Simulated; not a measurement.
# O8Ta2Y2, revPBE with spin-orbit coupling: a self-consistent calculation at fixed positions

Program: an electronic-structure code (development build), plane waves with its own PAW datasets. The cell is a known structure type with other elements put in, at an estimated volume. It was generated, and needn't be a real material.

## Input

Lengths are in Å, energies in eV and positions fractional. Keys for the starting density, mixing and convergence are left out.

```yaml
crystal:
  lattice:
    - [5.375072, 0.0, 0.0]
    - [0.0, 5.563815, 0.0]
    - [-0.54997, 0.0, 5.163279]
  atoms:
    - { symbol: O, position: [0.0995, 0.0844, 0.2505] }
    - { symbol: O, position: [0.4005, 0.0844, 0.7495] }
    - { symbol: O, position: [0.9005, 0.9156, 0.7495] }
    - { symbol: O, position: [0.5995, 0.9156, 0.2505] }
    - { symbol: O, position: [0.5018, 0.433, 0.2704] }
    - { symbol: O, position: [0.9982, 0.433, 0.7296] }
    - { symbol: O, position: [0.4982, 0.567, 0.7296] }
    - { symbol: O, position: [0.0018, 0.567, 0.2704] }
    - { symbol: Ta, position: [0.25, 0.3038, 0.0] }
    - { symbol: Ta, position: [0.75, 0.6962, 0.0] }
    - { symbol: "Y", position: [0.25, 0.7681, 0.5] }
    - { symbol: "Y", position: [0.75, 0.2319, 0.5] }
kpoints:
  mp_grid: { grid: [4, 3, 4], shift: [0.0, 0.0, 0.5] }
magnetization:
  noncollinear: true
  spin_orbit: true
scf:
  occupations: { method: fermi_dirac }
hamiltonian:
  pseudopotentials: { kind: paw_fr }
  xc: revpbe
basis:
  ecutwfc: 420
```

## Result

- Free energy: -32200.4207 eV per cell, -2683.3684 eV per atom (its zero depends on the PAW datasets)
- Energy extrapolated to zero smearing: -32200.4207 eV per cell
- Valence electrons: 96
- k-points at the start of the run: 16
- Spin: spinor wavefunctions, with every site's spin moment under 0.01 μB

Electrons near each atom are the smooth valence density's integral over a sphere (radii in Å: O 0.95, Ta 1.40, Y 1.40). The spheres may overlap, only waves up to 11 Å⁻¹ are summed, and the values aren't ionic charges.

| Atom | Electrons |
|---|---|
| O 1 | 5.68 |
| O 2 | 5.68 |
| O 3 | 5.68 |
| O 4 | 5.68 |
| O 5 | 5.80 |
| O 6 | 5.80 |
| O 7 | 5.80 |
| O 8 | 5.80 |
| Ta 9 | 11.37 |
| Ta 10 | 11.37 |
| Y 11 | 9.21 |
| Y 12 | 9.21 |

Long-wave Fourier components of the smooth valence density, as its integral over the cell times exp(-iG·r), in electrons:

| h k l | d, Å | Re | Im |
|---|---|---|---|
| 0 1 0 | 5.564 | -5.69 | 0.00 |
| 0 0 1 | 5.163 | 0.30 | 0.00 |
| 1 1 0 | 3.854 | -8.07 | 0.00 |
| 1 -1 0 | 3.854 | 8.07 | 0.00 |
| 0 1 1 | 3.785 | -4.37 | 0.00 |
| 0 1 -1 | 3.785 | -4.37 | 0.00 |
| 1 1 -1 | 3.208 | -24.2 | 0.00 |
| 1 -1 -1 | 3.208 | 24.2 | 0.00 |
| 1 1 1 | 2.982 | -22.5 | 0.00 |
| 1 -1 1 | 2.982 | 22.5 | 0.00 |
| 0 2 0 | 2.782 | 1.19 | 0.00 |
| 2 0 0 | 2.672 | 1.56 | 0.00 |
| 0 0 2 | 2.582 | -12.6 | 0.00 |
| 2 0 -1 | 2.483 | 11.6 | 0.00 |

This state isn't known to be the ground state.
